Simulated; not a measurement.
# Ta4Te3Se5Si, PBEsol: a self-consistent calculation at fixed positions

Program: an electronic-structure code (development build), plane waves with its own PAW datasets. The cell is a crystal's, with a point defect. It was generated, and needn't be a real material.

## Input

Lengths are in Å, energies in eV and positions fractional. Keys for the starting density, mixing and convergence are left out.

```yaml
crystal:
  lattice:
    - [0.048556, 5.275686, 5.452048]
    - [5.326877, 0.063777, 5.436826]
    - [5.356788, 5.290375, 0.033867]
  atoms:
    - { symbol: Ta, position: [0.604852, 0.615045, 0.584058] }
    - { symbol: Ta, position: [0.207255, 0.595586, 0.593805] }
    - { symbol: Ta, position: [0.616237, 0.593846, 0.207115] }
    - { symbol: Ta, position: [0.607496, 0.208808, 0.59957] }
    - { symbol: Te, position: [0.837368, 0.859905, 0.873864] }
    - { symbol: Te, position: [0.409532, 0.87325, 0.868065] }
    - { symbol: Te, position: [0.854374, 0.860392, 0.419505] }
    - { symbol: Se, position: [0.866684, 0.412636, 0.858573] }
    - { symbol: Se, position: [0.360233, 0.376944, 0.366252] }
    - { symbol: Se, position: [0.909939, 0.362555, 0.367341] }
    - { symbol: Se, position: [0.365318, 0.369959, 0.896891] }
    - { symbol: Se, position: [0.372616, 0.891855, 0.378223] }
    - { symbol: Si, position: [0.987078, 0.013239, 0.001185] }
kpoints:
  mp_grid: { grid: [3, 3, 3], shift: [0.0, 0.5, 0.0] }
magnetization:
  spin_polarized: false
scf:
  occupations: { method: fermi_dirac, width: 0.0706 }
  lower_state_search: "off"
hamiltonian:
  pseudopotentials: { kind: paw }
  xc: pbesol
total_charge: -1
basis:
  ecutwfc: 420
```

## Result

- Free energy: -87667.5949 eV per cell, -6743.6611 eV per atom (its zero depends on the PAW datasets)
- Energy extrapolated to zero smearing: -87667.5150 eV per cell
- Valence electrons: 185
- k-points at the start of the run: 14
- Spin: not polarised

Electrons near each atom are the smooth valence density's integral over a sphere (radii in Å: Ta 1.40, Te 1.40, Se 1.40, Si 1.40). The spheres may overlap, only waves up to 11 Å⁻¹ are summed, and the values aren't ionic charges.

| Atom | Electrons |
|---|---|
| Ta 1 | 11.47 |
| Ta 2 | 11.42 |
| Ta 3 | 11.46 |
| Ta 4 | 11.47 |
| Te 5 | 14.33 |
| Te 6 | 14.27 |
| Te 7 | 14.34 |
| Se 8 | 15.08 |
| Se 9 | 15.23 |
| Se 10 | 15.30 |
| Se 11 | 15.24 |
| Se 12 | 15.38 |
| Si 13 | 3.28 |

Long-wave Fourier components of the smooth valence density, as its integral over the cell times exp(-iG·r), in electrons:

| h k l | d, Å | Re | Im |
|---|---|---|---|
| 1 1 1 | 6.212 | -23.4 | -9.44 |
| 0 0 1 | 6.160 | -23.6 | 9.12 |
| 1 0 0 | 6.136 | -22.4 | 11.9 |
| 0 1 0 | 6.112 | -23.8 | 9.63 |
| 1 1 0 | 5.427 | -3.41 | -2.10 |
| 0 1 1 | 5.317 | 4.63 | -0.54 |
| 1 0 1 | 5.250 | 1.94 | 0.35 |
| 1 2 1 | 3.804 | 5.87 | 0.10 |
| 1 0 -1 | 3.792 | 7.80 | 1.64 |
| 2 1 1 | 3.791 | 9.04 | -3.76 |
| 1 1 2 | 3.764 | 8.71 | -3.24 |
| 0 1 -1 | 3.756 | 5.78 | -2.81 |
| 1 -1 0 | 3.709 | 5.06 | 4.82 |
| 2 2 1 | 3.272 | 9.84 | -8.08 |

This state isn't known to be the ground state.
